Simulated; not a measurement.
# Ba3As2Br8, a composed functional: a self-consistent calculation at fixed positions

Program: an electronic-structure code (development build), plane waves with its own PAW datasets. The cell is a known structure type with other elements put in, at an estimated volume. It was generated, and needn't be a real material.

## Input

Lengths are in Å, energies in eV and positions fractional. Keys for the starting density, mixing and convergence are left out.

```yaml
crystal:
  lattice:
    - [3.530924, 6.115738, 0.0]
    - [-3.530924, 6.115738, 0.0]
    - [0.0, -4.077155, 8.63792]
  atoms:
    - { symbol: Ba, position: [0.0, 0.0, 0.0] }
    - { symbol: Ba, position: [0.20584, 0.20584, 0.61752] }
    - { symbol: Ba, position: [0.79416, 0.79416, 0.38248] }
    - { symbol: As, position: [0.4069, 0.40691, 0.22071] }
    - { symbol: As, position: [0.5931, 0.59309, 0.77929] }
    - { symbol: Br, position: [0.2747, 0.7536, 0.303] }
    - { symbol: Br, position: [0.2747, 0.2747, 0.303] }
    - { symbol: Br, position: [0.7536, 0.2747, 0.303] }
    - { symbol: Br, position: [0.7253, 0.2464, 0.697] }
    - { symbol: Br, position: [0.2464, 0.7253, 0.697] }
    - { symbol: Br, position: [0.7253, 0.7253, 0.697] }
    - { symbol: Br, position: [0.32693, 0.32694, 0.9808] }
    - { symbol: Br, position: [0.67307, 0.67306, 0.0192] }
kpoints:
  mp_grid: { grid: [3, 3, 2], shift: [0.0, 0.0, 0.0] }
magnetization:
  spin_polarized: false
scf:
  occupations: { method: fermi_dirac, width: 0.1272 }
  lower_state_search: "off"
hamiltonian:
  pseudopotentials: { kind: paw }
  xc: { exchange: r2scan, correlation: pbesol }
basis:
  ecutwfc: 500
```

## Result

- Free energy: -50052.1642 eV per cell, -3850.1665 eV per atom (its zero depends on the PAW datasets)
- Energy extrapolated to zero smearing: -50051.9079 eV per cell
- Valence electrons: 116
- k-points at the start of the run: 8
- Spin: not polarised

Electrons near each atom are the smooth valence density's integral over a sphere (radii in Å: Ba 1.40, As 1.40, Br 1.40). The spheres may overlap, only waves up to 11 Å⁻¹ are summed, and the values aren't ionic charges.

| Atom | Electrons |
|---|---|
| Ba 1 | 7.36 |
| Ba 2 | 7.41 |
| Ba 3 | 7.41 |
| As 4 | 15.64 |
| As 5 | 15.64 |
| Br 6 | 6.50 |
| Br 7 | 6.50 |
| Br 8 | 6.50 |
| Br 9 | 6.50 |
| Br 10 | 6.50 |
| Br 11 | 6.50 |
| Br 12 | 6.50 |
| Br 13 | 6.50 |

Long-wave Fourier components of the smooth valence density, as its integral over the cell times exp(-iG·r), in electrons:

| h k l | d, Å | Re | Im |
|---|---|---|---|
| 0 0 1 | 8.638 | 1.14 | 0.00 |
| 1 0 0 | 5.952 | -19.3 | 0.00 |
| 1 1 -1 | 5.952 | -19.3 | 0.00 |
| 0 1 0 | 5.952 | -19.3 | 0.00 |
| 0 1 -1 | 5.531 | 9.99 | 0.00 |
| 1 0 -1 | 5.531 | 9.99 | 0.00 |
| 1 1 0 | 5.531 | 9.99 | 0.00 |
| 1 0 1 | 4.447 | -17.3 | 0.00 |
| 1 1 -2 | 4.447 | -17.3 | 0.00 |
| 0 1 1 | 4.447 | -17.3 | 0.00 |
| 0 0 2 | 4.319 | -28.5 | 0.00 |
| 1 0 -2 | 3.954 | 28.8 | 0.00 |
| 1 1 1 | 3.954 | 28.8 | 0.00 |
| 0 1 -2 | 3.954 | 28.8 | 0.00 |

This state isn't known to be the ground state.
